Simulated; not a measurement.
# Rb2Hg2N6O11, r2SCAN: a self-consistent calculation at fixed positions

Program: an electronic-structure code (development build), plane waves with its own PAW datasets. The cell is a crystal's, with a point defect. It was generated, and needn't be a real material.

## Input

Lengths are in Å, energies in eV and positions fractional. Keys for the starting density, mixing and convergence are left out.

```yaml
crystal:
  lattice:
    - [11.241062, 0.032858, -0.28394]
    - [0.016429, 5.521585, -0.065973]
    - [-0.14197, -0.065973, 5.51966]
  atoms:
    - { symbol: Rb, position: [0.002849, 0.010552, 0.00584] }
    - { symbol: Rb, position: [0.500943, 0.981193, 0.002609] }
    - { symbol: Hg, position: [0.251656, 0.504666, 0.509813] }
    - { symbol: Hg, position: [0.743678, 0.523583, 0.506081] }
    - { symbol: "N", position: [0.000438, 0.499865, 0.503879] }
    - { symbol: "N", position: [0.500183, 0.498734, 0.499564] }
    - { symbol: "N", position: [0.247718, 0.007256, 0.491428] }
    - { symbol: "N", position: [0.750366, 0.003999, 0.508751] }
    - { symbol: "N", position: [0.256958, 0.519785, 0.003946] }
    - { symbol: "N", position: [0.751174, 0.505804, 0.011102] }
    - { symbol: O, position: [0.007159, 0.229156, 0.499045] }
    - { symbol: O, position: [0.498954, 0.249485, 0.502631] }
    - { symbol: O, position: [0.000901, 0.764243, 0.485901] }
    - { symbol: O, position: [0.501107, 0.770969, 0.498269] }
    - { symbol: O, position: [0.252837, 0.002261, 0.236661] }
    - { symbol: O, position: [0.746011, 0.987254, 0.247631] }
    - { symbol: O, position: [0.250708, 0.005956, 0.766603] }
    - { symbol: O, position: [0.751853, 0.996936, 0.759841] }
    - { symbol: O, position: [0.113258, 0.507166, 0.002152] }
    - { symbol: O, position: [0.614995, 0.489808, 0.000488] }
    - { symbol: O, position: [0.884899, 0.515122, 0.997475] }
kpoints:
  mp_grid: { grid: [2, 3, 3], shift: [0.5, 0.0, 0.0] }
magnetization:
  spin_polarized: false
scf:
  occupations: { method: fermi_dirac }
  lower_state_search: "off"
hamiltonian:
  pseudopotentials: { kind: paw }
  xc: r2scan
total_charge: 1
basis:
  ecutwfc: 500
```

## Result

- Free energy: -42728.3549 eV per cell, -2034.6836 eV per atom (its zero depends on the PAW datasets)
- Energy extrapolated to zero smearing: -42727.9082 eV per cell
- Valence electrons: 153
- k-points at the start of the run: 9
- Spin: not polarised

Electrons near each atom are the smooth valence density's integral over a sphere (radii in Å: Rb 1.40, Hg 1.40, N 1.02, O 0.95). The spheres may overlap, only waves up to 11 Å⁻¹ are summed, and the values aren't ionic charges.

| Atom | Electrons |
|---|---|
| Rb 1 | 7.44 |
| Rb 2 | 7.44 |
| Hg 3 | 18.33 |
| Hg 4 | 18.38 |
| N 5 | 4.70 |
| N 6 | 4.89 |
| N 7 | 4.79 |
| N 8 | 4.96 |
| N 9 | 4.26 |
| N 10 | 4.61 |
| O 11 | 5.41 |
| O 12 | 5.56 |
| O 13 | 5.44 |
| O 14 | 5.42 |
| O 15 | 5.50 |
| O 16 | 5.46 |
| O 17 | 5.38 |
| O 18 | 5.54 |
| O 19 | 5.36 |
| O 20 | 5.40 |
| O 21 | 5.39 |

Long-wave Fourier components of the smooth valence density, as its integral over the cell times exp(-iG·r), in electrons:

| h k l | d, Å | Re | Im |
|---|---|---|---|
| 1 0 0 | 11.230 | 3.23 | 3.46 |
| 2 0 0 | 5.615 | -26.9 | -6.95 |
| 0 1 0 | 5.520 | -21.7 | 4.40 |
| 0 0 1 | 5.513 | -32.7 | 0.54 |
| 1 0 -1 | 5.052 | 4.59 | 3.32 |
| 1 1 0 | 4.964 | -5.37 | -3.96 |
| 1 -1 0 | 4.944 | 0.00 | -3.02 |
| 1 0 1 | 4.852 | 4.77 | 2.72 |
| 2 0 -1 | 4.038 | 15.0 | -1.60 |
| 0 1 -1 | 3.948 | 17.1 | 0.53 |
| 2 1 0 | 3.946 | 12.9 | 2.23 |
| 2 -1 0 | 3.927 | 14.2 | 7.92 |
| 0 1 1 | 3.856 | 18.5 | -2.54 |
| 2 0 1 | 3.838 | 13.6 | -4.99 |

This state isn't known to be the ground state.
